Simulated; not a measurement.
# Nb2Cu4Se8K2, r2SCAN: a self-consistent calculation at fixed positions

Program: an electronic-structure code (development build), plane waves with its own PAW datasets. The cell is a slab in vacuum. It was generated, and needn't be a real material.

## Input

Lengths are in Å, energies in eV and positions fractional. Keys for the starting density, mixing and convergence are left out.

```yaml
crystal:
  lattice:
    - [7.835172, 0.0, 0.0]
    - [-0.049909, 5.638041, 0.0]
    - [0.0, 0.0, 20.741535]
  atoms:
    - { symbol: Nb, position: [0.750669, 0.454184, 0.053842] }
    - { symbol: Nb, position: [0.276239, 0.944509, 0.305497] }
    - { symbol: Cu, position: [0.03665, 0.910182, 0.408832] }
    - { symbol: Cu, position: [0.537159, 0.92628, 0.405965] }
    - { symbol: Se, position: [0.7892, 0.188439, 0.407938] }
    - { symbol: Se, position: [0.295873, 0.182359, 0.40771] }
    - { symbol: K, position: [0.770473, 0.193894, 0.237351] }
    - { symbol: K, position: [0.269873, 0.694949, 0.115052] }
    - { symbol: Se, position: [0.759182, 0.689278, 0.144143] }
    - { symbol: Se, position: [0.278139, 0.196323, 0.21186] }
    - { symbol: Cu, position: [0.755149, 0.930534, 0.042581] }
    - { symbol: Cu, position: [0.278694, 0.451306, 0.307309] }
    - { symbol: Se, position: [0.00234, 0.184941, 0.051502] }
    - { symbol: Se, position: [0.009632, 0.690835, 0.305291] }
    - { symbol: Se, position: [0.493991, 0.204911, 0.045679] }
    - { symbol: Se, position: [0.522327, 0.689421, 0.30499] }
kpoints:
  mp_grid: { grid: [3, 3, 1], shift: [0.5, 0.0, 0.0] }
magnetization:
  spin_polarized: false
scf:
  occupations: { method: fermi_dirac }
  lower_state_search: "off"
hamiltonian:
  pseudopotentials: { kind: paw }
  xc: r2scan
basis:
  ecutwfc: 500
```

## Result

- Free energy: -82569.6238 eV per cell, -5160.6015 eV per atom (its zero depends on the PAW datasets)
- Energy extrapolated to zero smearing: -82569.4611 eV per cell
- Valence electrons: 248
- k-points at the start of the run: 5
- Spin: not polarised

Electrons near each atom are the smooth valence density's integral over a sphere (radii in Å: Nb 1.40, Cu 1.40, Se 1.40, K 1.40). The spheres may overlap, only waves up to 11 Å⁻¹ are summed, and the values aren't ionic charges.

| Atom | Electrons |
|---|---|
| Nb 1 | 11.36 |
| Nb 2 | 11.42 |
| Cu 3 | 18.27 |
| Cu 4 | 18.37 |
| Se 5 | 14.86 |
| Se 6 | 15.09 |
| K 7 | 7.79 |
| K 8 | 7.79 |
| Se 9 | 15.20 |
| Se 10 | 15.12 |
| Cu 11 | 18.46 |
| Cu 12 | 18.66 |
| Se 13 | 15.03 |
| Se 14 | 15.07 |
| Se 15 | 15.04 |
| Se 16 | 15.18 |

Long-wave Fourier components of the smooth valence density, as its integral over the cell times exp(-iG·r), in electrons:

| h k l | d, Å | Re | Im |
|---|---|---|---|
| 0 0 1 | 20.741 | 1.47 | -159 |
| 0 0 2 | 10.371 | 6.12 | 35.5 |
| 1 0 0 | 7.835 | -6.69 | 1.41 |
| 1 0 1 | 7.329 | -15.7 | 43.2 |
| 1 0 -1 | 7.329 | 19.1 | 31.1 |
| 0 0 3 | 6.914 | 69.0 | -74.9 |
| 1 0 2 | 6.251 | 39.0 | 40.6 |
| 1 0 -2 | 6.251 | -29.0 | 48.4 |
| 0 1 0 | 5.638 | 39.2 | -7.07 |
| 0 1 1 | 5.441 | -10.9 | -23.8 |
| 0 1 -1 | 5.441 | -23.4 | -0.66 |
| 0 0 4 | 5.185 | -18.0 | -41.7 |
| 1 0 3 | 5.184 | 32.0 | -10.9 |
| 1 0 -3 | 5.184 | -41.3 | -3.14 |

This state isn't known to be the ground state.
